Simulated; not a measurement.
# TiInAu2, a composed functional: a self-consistent calculation at fixed positions

Program: an electronic-structure code (development build), plane waves with its own PAW datasets. The cell is strained, with displaced atoms. It was generated, and needn't be a real material.

## Input

Lengths are in Å, energies in eV and positions fractional. Keys for the starting density, mixing and convergence are left out.

```yaml
crystal:
  lattice:
    - [0.052933, 3.074339, 3.140184]
    - [3.177067, -0.032776, 3.225892]
    - [3.153447, 3.136427, -0.009155]
  atoms:
    - { symbol: Ti, position: [0.464409, 0.516041, 0.531673] }
    - { symbol: In, position: [0.948982, 0.014152, 0.001691] }
    - { symbol: Au, position: [0.242012, 0.234279, 0.272597] }
    - { symbol: Au, position: [0.781509, 0.72712, 0.73299] }
kpoints:
  mp_grid: { grid: [4, 3, 3], shift: [0, 0, 0] }
magnetization:
  spin_polarized: false
scf:
  occupations: { method: fermi_dirac }
hamiltonian:
  pseudopotentials: { kind: paw }
  xc:
    exchange: pbe
    correlation: pbe
    exx: [{ coeff: 0.363, omega: 0.623 }, { coeff: 0.11 }]
basis:
  ecutwfc: 420
```

## Result

The hybrid ran on the mesh above. Its free energy and density were then corrected to a 5×5×5 mesh, by adding the change that a PBE run showed between the two meshes.

- Free energy: -34406.4885 eV per cell, -8601.6221 eV per atom (its zero depends on the PAW datasets)
- Valence electrons: 63
- k-points at the start of the run: 19
- Spin: not polarised

Electrons near each atom are the smooth valence density's integral over a sphere (radii in Å: Ti 1.40, In 1.40, Au 1.40). The spheres may overlap, only waves up to 11 Å⁻¹ are summed, and the values aren't ionic charges.

| Atom | Electrons |
|---|---|
| Ti 1 | 11.06 |
| In 2 | 11.91 |
| Au 3 | 18.27 |
| Au 4 | 18.29 |

Long-wave Fourier components of the smooth valence density, as its integral over the cell times exp(-iG·r), in electrons:

| h k l | d, Å | Re | Im |
|---|---|---|---|
| 0 1 0 | 3.690 | -0.12 | -0.01 |
| 0 0 1 | 3.654 | -2.72 | 1.62 |
| 1 1 1 | 3.640 | 0.91 | 2.61 |
| 1 0 0 | 3.559 | 3.53 | 0.64 |
| 1 1 0 | 3.186 | -9.26 | 1.61 |
| 0 1 1 | 3.138 | -9.04 | -5.56 |
| 1 0 1 | 3.121 | -9.28 | 4.82 |
| 0 1 -1 | 2.264 | 27.9 | 2.46 |
| 1 2 1 | 2.263 | 27.8 | 2.33 |
| 1 1 2 | 2.224 | 27.0 | -0.12 |
| 1 0 -1 | 2.209 | 25.9 | 3.04 |
| 1 -1 0 | 2.202 | 25.9 | 0.69 |
| 2 1 1 | 2.196 | 26.1 | 2.82 |
| 1 2 0 | 1.942 | -1.17 | 0.37 |

This state isn't known to be the ground state.
